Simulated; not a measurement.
# Sn4Ir4, a composed functional: a self-consistent calculation at fixed positions

Program: an electronic-structure code (development build), plane waves with its own PAW datasets. The cell is a known structure type with other elements put in, at an estimated volume. It was generated, and needn't be a real material.

## Input

Lengths are in Å, energies in eV and positions fractional. Keys for the starting density, mixing and convergence are left out.

```yaml
crystal:
  lattice:
    - [4.06590623, 0.0, 0.0]
    - [0.0, 10.49811304, 0.0]
    - [0.0, 0.0, 3.7372534]
  atoms:
    - { symbol: Sn, position: [0.115, 0.118, 0.25] }
    - { symbol: Sn, position: [0.885, 0.882, 0.75] }
    - { symbol: Sn, position: [0.615, 0.382, 0.75] }
    - { symbol: Sn, position: [0.385, 0.618, 0.25] }
    - { symbol: Ir, position: [0.478, 0.85, 0.25] }
    - { symbol: Ir, position: [0.522, 0.15, 0.75] }
    - { symbol: Ir, position: [0.978, 0.65, 0.75] }
    - { symbol: Ir, position: [0.022, 0.35, 0.25] }
kpoints:
  mp_grid: { grid: [5, 2, 5], shift: [0.0, 0.5, 0.0] }
magnetization:
  spin_polarized: false
scf:
  occupations: { method: fermi_dirac }
  lower_state_search: "off"
hamiltonian:
  pseudopotentials: { kind: paw }
  xc:
    exchange: { pbe: { weight: 1.0, kappa: 1.193, mu: 0.1463 } }
    correlation: lyp
basis:
  ecutwfc: 420
```

## Result

- Free energy: -71076.8845 eV per cell, -8884.6106 eV per atom (its zero depends on the PAW datasets)
- Energy extrapolated to zero smearing: -71076.7999 eV per cell
- Valence electrons: 124
- k-points at the start of the run: 9
- Spin: not polarised

Electrons near each atom are the smooth valence density's integral over a sphere (radii in Å: Sn 1.40, Ir 1.40). The spheres may overlap, only waves up to 11 Å⁻¹ are summed, and the values aren't ionic charges.

| Atom | Electrons |
|---|---|
| Sn 1 | 12.57 |
| Sn 2 | 12.57 |
| Sn 3 | 12.57 |
| Sn 4 | 12.57 |
| Ir 5 | 16.08 |
| Ir 6 | 16.08 |
| Ir 7 | 16.08 |
| Ir 8 | 16.08 |

Long-wave Fourier components of the smooth valence density, as the integral over the cell of the density times exp(-iG·r), in electrons:

| h k l | d, Å | Re | Im |
|---|---|---|---|
| 0 2 0 | 5.249 | -13.6 | 0.00 |
| 1 1 0 | 3.792 | -6.82 | 0.00 |
| 1 -1 0 | 3.792 | -6.82 | 0.00 |
| 1 2 0 | 3.214 | -17.4 | 0.00 |
| 1 -2 0 | 3.214 | 17.4 | 0.00 |
| 0 2 1 | 3.044 | 5.78 | 0.00 |
| 0 2 -1 | 3.044 | -5.78 | 0.00 |
| 1 0 1 | 2.752 | -24.8 | 0.00 |
| 1 0 -1 | 2.752 | 24.8 | 0.00 |
| 1 1 1 | 2.662 | -42.8 | 0.00 |
| 1 1 -1 | 2.662 | 42.8 | 0.00 |
| 1 -1 1 | 2.662 | 42.8 | 0.00 |
| 1 -1 -1 | 2.662 | -42.8 | 0.00 |
| 1 3 0 | 2.652 | 19.7 | 0.00 |

This state isn't known to be the ground state.
